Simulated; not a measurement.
# Pt4Ru2, a composed functional: a self-consistent calculation at fixed positions

Program: an electronic-structure code (development build), plane waves with its own PAW datasets. The cell is a known structure type with other elements put in, then strained and with its atoms displaced. It was generated, and needn't be a real material.

## Input

Lengths are in Å, energies in eV and positions fractional. Keys for the starting density, mixing and convergence are left out.

```yaml
crystal:
  lattice:
    - [-0.000873, 3.408984, 3.313905]
    - [3.455472, -0.051641, 3.364673]
    - [3.541623, 3.545902, -0.137791]
  atoms:
    - { symbol: Pt, position: [0.564729, 0.645513, 0.707614] }
    - { symbol: Pt, position: [0.150064, 0.639543, 0.6183] }
    - { symbol: Pt, position: [0.59378, 0.685747, 0.172657] }
    - { symbol: Pt, position: [0.616051, 0.236668, 0.617773] }
    - { symbol: Ru, position: [0.982011, 0.076719, 0.038069] }
    - { symbol: Ru, position: [0.203796, 0.307051, 0.261478] }
kpoints:
  mp_grid: { grid: [5, 5, 4], shift: [0.0, 0.5, 0.5] }
magnetization:
  spin_polarized: false
scf:
  occupations: { method: fermi_dirac, width: 0.1197 }
  lower_state_search: "off"
hamiltonian:
  pseudopotentials: { kind: paw }
  xc: { exchange: { b88: 0.62, slater: 0.38 }, correlation: vwn5 }
basis:
  ecutwfc: 420
```

## Result

- Free energy: -61735.2943 eV per cell, -10289.2157 eV per atom (its zero depends on the PAW datasets)
- Energy extrapolated to zero smearing: -61735.0868 eV per cell
- Valence electrons: 104
- k-points at the start of the run: 50
- Spin: not polarised

Electrons near each atom are the smooth valence density's integral over a sphere (radii in Å: Pt 1.40, Ru 1.40). The spheres may overlap, only waves up to 11 Å⁻¹ are summed, and the values aren't ionic charges.

| Atom | Electrons |
|---|---|
| Pt 1 | 18.21 |
| Pt 2 | 18.35 |
| Pt 3 | 17.98 |
| Pt 4 | 18.50 |
| Ru 5 | 15.08 |
| Ru 6 | 15.21 |

Long-wave Fourier components of the smooth valence density, as its integral over the cell times exp(-iG·r), in electrons:

| h k l | d, Å | Re | Im |
|---|---|---|---|
| 0 0 1 | 4.145 | -6.39 | 4.51 |
| 0 1 0 | 4.011 | -14.5 | 3.17 |
| 1 0 0 | 3.933 | -10.2 | 0.71 |
| 1 1 1 | 3.929 | -13.9 | -2.10 |
| 1 0 1 | 3.499 | 2.40 | -3.73 |
| 0 1 1 | 3.497 | 5.48 | -5.47 |
| 1 1 0 | 3.404 | 10.3 | -5.40 |
| 0 1 -1 | 2.508 | 17.1 | 4.88 |
| 1 1 2 | 2.503 | 16.8 | -1.14 |
| 1 0 -1 | 2.469 | 12.6 | 10.0 |
| 1 -1 0 | 2.445 | 12.5 | 12.6 |
| 1 2 1 | 2.410 | 13.7 | -7.84 |
| 2 1 1 | 2.376 | 13.0 | -7.04 |
| 1 0 2 | 2.156 | 17.8 | 8.81 |

This state isn't known to be the ground state.
